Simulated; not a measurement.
# Cs3Sm3Nb3, PBEsol: a self-consistent calculation at fixed positions

Program: an electronic-structure code (development build), plane waves with its own PAW datasets. The cell is a known structure type with other elements put in, at an estimated volume. It was generated, and needn't be a real material.

## Input

Lengths are in Å, energies in eV and positions fractional. Keys for the starting density, mixing and convergence are left out.

```yaml
crystal:
  lattice:
    - [4.121939, 7.139407, 0.0]
    - [-4.121939, 7.139407, 0.0]
    - [0.0, 0.0, 5.052046]
  atoms:
    - { symbol: Cs, position: [0.3333, 0.3334, 0.5] }
    - { symbol: Cs, position: [0.6667, 0.6666, 0.5] }
    - { symbol: Cs, position: [0.0, 0.0, 0.0] }
    - { symbol: Sm, position: [0.57295, 0.42705, 0.0] }
    - { symbol: Sm, position: [0.42705, 0.0, 0.0] }
    - { symbol: Sm, position: [0.0, 0.57295, 0.0] }
    - { symbol: Nb, position: [0.2437, 0.7563, 0.5] }
    - { symbol: Nb, position: [0.7563, 0.0, 0.5] }
    - { symbol: Nb, position: [0.0, 0.2437, 0.5] }
kpoints:
  mp_grid: { grid: [3, 3, 4], shift: [0.0, 0.0, 0.5] }
magnetization:
  spin_polarized: false
scf:
  occupations: { method: fermi_dirac, width: 0.0415 }
  lower_state_search: "off"
hamiltonian:
  pseudopotentials: { kind: paw }
  xc: pbesol
basis:
  ecutwfc: 420
```

## Result

- Free energy: -54649.7746 eV per cell, -6072.1972 eV per atom (its zero depends on the PAW datasets)
- Energy extrapolated to zero smearing: -54649.3709 eV per cell
- Valence electrons: 114
- k-points at the start of the run: 8
- Spin: not polarised

Electrons near each atom are the smooth valence density's integral over a sphere (radii in Å: Cs 1.40, Sm 1.40, Nb 1.40). The spheres may overlap, only waves up to 11 Å⁻¹ are summed, and the values aren't ionic charges.

| Atom | Electrons |
|---|---|
| Cs 1 | 6.77 |
| Cs 2 | 6.77 |
| Cs 3 | 6.77 |
| Sm 4 | 13.64 |
| Sm 5 | 13.64 |
| Sm 6 | 13.64 |
| Nb 7 | 11.03 |
| Nb 8 | 11.04 |
| Nb 9 | 11.03 |

Long-wave Fourier components of the smooth valence density, as its integral over the cell times exp(-iG·r), in electrons:

| h k l | d, Å | Re | Im |
|---|---|---|---|
| 0 1 0 | 7.139 | 1.28 | 0.00 |
| 1 0 0 | 7.139 | 1.29 | 0.00 |
| 1 1 0 | 7.139 | 1.29 | 0.00 |
| 0 0 1 | 5.052 | 1.06 | 0.00 |
| 0 1 1 | 4.124 | -8.93 | 0.00 |
| 0 1 -1 | 4.124 | -8.93 | 0.00 |
| 1 0 1 | 4.124 | -8.93 | 0.00 |
| 1 0 -1 | 4.124 | -8.93 | 0.00 |
| 1 1 1 | 4.124 | -8.93 | 0.00 |
| 1 1 -1 | 4.124 | -8.93 | 0.00 |
| 1 2 0 | 4.122 | -7.20 | -1.33 |
| 1 -1 0 | 4.122 | -7.20 | -1.33 |
| 2 1 0 | 4.122 | -7.20 | 1.33 |
| 0 2 0 | 3.570 | 14.4 | 0.00 |

This state isn't known to be the ground state.
